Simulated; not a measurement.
# ReRb2F6, r2SCAN: a self-consistent calculation at fixed positions

Program: an electronic-structure code (development build), plane waves with its own PAW datasets. The cell is a known structure type with other elements put in, at an estimated volume. It was generated, and needn't be a real material.

## Input

Lengths are in Å, energies in eV and positions fractional. Keys for the starting density, mixing and convergence are left out.

```yaml
crystal:
  lattice:
    - [0.0, 4.28704939, 4.28704939]
    - [4.28704939, 0.0, 4.28704939]
    - [4.28704939, 4.28704939, 0.0]
  atoms:
    - { symbol: Re, position: [0.0, 0.0, 0.0], spin: 2.0 }
    - { symbol: Rb, position: [0.25, 0.25, 0.25] }
    - { symbol: Rb, position: [0.75, 0.75, 0.75] }
    - { symbol: F, position: [0.776408131, 0.223591869, 0.223591869] }
    - { symbol: F, position: [0.223591869, 0.776408131, 0.776408131] }
    - { symbol: F, position: [0.223591869, 0.776408131, 0.223591869] }
    - { symbol: F, position: [0.776408131, 0.223591869, 0.776408131] }
    - { symbol: F, position: [0.223591869, 0.223591869, 0.776408131] }
    - { symbol: F, position: [0.776408131, 0.776408131, 0.223591869] }
kpoints:
  mp_grid: { grid: [4, 4, 4], shift: [0.0, 0.0, 0.0] }
magnetization:
  spin_polarized: true
scf:
  occupations: { method: fermi_dirac }
hamiltonian:
  pseudopotentials: { kind: paw }
  xc: r2scan
basis:
  ecutwfc: 500
```

## Result

- Free energy: -22302.5917 eV per cell, -2478.0657 eV per atom (its zero depends on the PAW datasets)
- Energy extrapolated to zero smearing: -22302.5917 eV per cell
- Valence electrons: 75
- k-points at the start of the run: 8
- Spin: collinear
- Total spin moment of the cell: about 3.0 μB

Electrons near each atom are the smooth valence density's integral over a sphere (radii in Å: Re 1.40, Rb 1.40, F 0.96). The spheres may overlap, only waves up to 11 Å⁻¹ are summed, and the values aren't ionic charges. The spin moments are the program's own, from other spheres that don't overlap.

| Atom | Electrons | Spin moment, μB |
|---|---|---|
| Re 1 | 14.54 | 1.39 |
| Rb 2 | 7.45 | 0.00 |
| Rb 3 | 7.45 | 0.00 |
| F 4 | 6.78 | 0.08 |
| F 5 | 6.78 | 0.08 |
| F 6 | 6.78 | 0.08 |
| F 7 | 6.78 | 0.08 |
| F 8 | 6.78 | 0.08 |
| F 9 | 6.78 | 0.08 |

Long-wave Fourier components of the smooth valence density, as the integral over the cell of the density times exp(-iG·r), in electrons:

| h k l | d, Å | Re | Im |
|---|---|---|---|
| 0 0 1 | 4.950 | 17.8 | 0.00 |
| 0 1 0 | 4.950 | 17.8 | 0.00 |
| 1 0 0 | 4.950 | 17.8 | 0.00 |
| 1 1 1 | 4.950 | 17.8 | 0.00 |
| 0 1 1 | 4.287 | 12.2 | 0.00 |
| 1 0 1 | 4.287 | 12.2 | 0.00 |
| 1 1 0 | 4.287 | 12.2 | 0.00 |
| 0 1 -1 | 3.031 | 6.77 | 0.00 |
| 1 0 -1 | 3.031 | 6.77 | 0.00 |
| 1 1 2 | 3.031 | 6.77 | 0.00 |
| 1 2 1 | 3.031 | 6.77 | 0.00 |
| 1 -1 0 | 3.031 | 6.77 | 0.00 |
| 2 1 1 | 3.031 | 6.77 | 0.00 |
| 0 1 2 | 2.585 | 5.38 | 0.00 |

This state isn't known to be the ground state.
